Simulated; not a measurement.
# Se4In2Zn, r2SCAN: a self-consistent calculation at fixed positions

Program: an electronic-structure code (development build), plane waves with its own PAW datasets. The cell matches entry 1537376 of the Crystallography Open Database, at 1.031 times its volume per atom.

## Input

Lengths are in Å, energies in eV and positions fractional. Keys for the starting density, mixing and convergence are left out.

```yaml
crystal:
  lattice:
    - [0.0, 5.769064, 0.0]
    - [5.769064, 0.0, 0.0]
    - [2.884532, 2.884532, -5.768053]
  atoms:
    - { symbol: Se, position: [0.35, 0.39, 0.74] }
    - { symbol: Se, position: [0.61, 0.09, 0.26] }
    - { symbol: Se, position: [0.91, 0.87, 0.74] }
    - { symbol: Se, position: [0.13, 0.65, 0.26] }
    - { symbol: In, position: [0.75, 0.25, 0.5] }
    - { symbol: Zn, position: [0.0, 0.0, 0.0] }
    - { symbol: In, position: [0.5, 0.5, 0.0] }
kpoints:
  mp_grid: { grid: [4, 4, 3], shift: [0.0, 0.0, 0.0] }
magnetization:
  spin_polarized: false
scf:
  occupations: { method: fermi_dirac }
  lower_state_search: "off"
hamiltonian:
  pseudopotentials: { kind: paw }
  xc: r2scan
basis:
  ecutwfc: 500
```

## Result

- Free energy: -36467.1101 eV per cell, -5209.5872 eV per atom (its zero depends on the PAW datasets)
- Energy extrapolated to zero smearing: -36467.1100 eV per cell
- Valence electrons: 102
- k-points at the start of the run: 26
- Spin: not polarised

Electrons near each atom are the smooth valence density's integral over a sphere (radii in Å: Se 1.40, In 1.40, Zn 1.40). The spheres may overlap, only waves up to 11 Å⁻¹ are summed, and the values aren't ionic charges.

| Atom | Electrons |
|---|---|
| Se 1 | 15.08 |
| Se 2 | 15.08 |
| Se 3 | 15.08 |
| Se 4 | 15.08 |
| In 5 | 11.44 |
| Zn 6 | 11.29 |
| In 7 | 11.45 |

Long-wave Fourier components of the smooth valence density, as its integral over the cell times exp(-iG·r), in electrons:

| h k l | d, Å | Re | Im |
|---|---|---|---|
| 0 0 1 | 5.768 | 7.03 | 0.00 |
| 0 1 0 | 5.160 | 2.35 | -5.28 |
| 0 1 1 | 5.160 | 2.35 | 5.28 |
| 1 0 0 | 5.160 | 2.35 | 5.28 |
| 1 0 1 | 5.160 | 2.35 | -5.28 |
| 1 1 1 | 4.079 | 8.92 | 0.00 |
| 1 -1 0 | 4.079 | 8.92 | 0.00 |
| 1 1 0 | 3.331 | 25.3 | 45.6 |
| 1 1 2 | 3.331 | 25.3 | -45.6 |
| 1 -1 1 | 3.331 | 25.3 | 45.6 |
| 1 -1 -1 | 3.331 | 25.3 | -45.6 |
| 0 1 2 | 3.200 | -1.37 | -11.4 |
| 0 1 -1 | 3.200 | -1.37 | 11.4 |
| 1 0 2 | 3.200 | -1.37 | 11.4 |

This state isn't known to be the ground state.
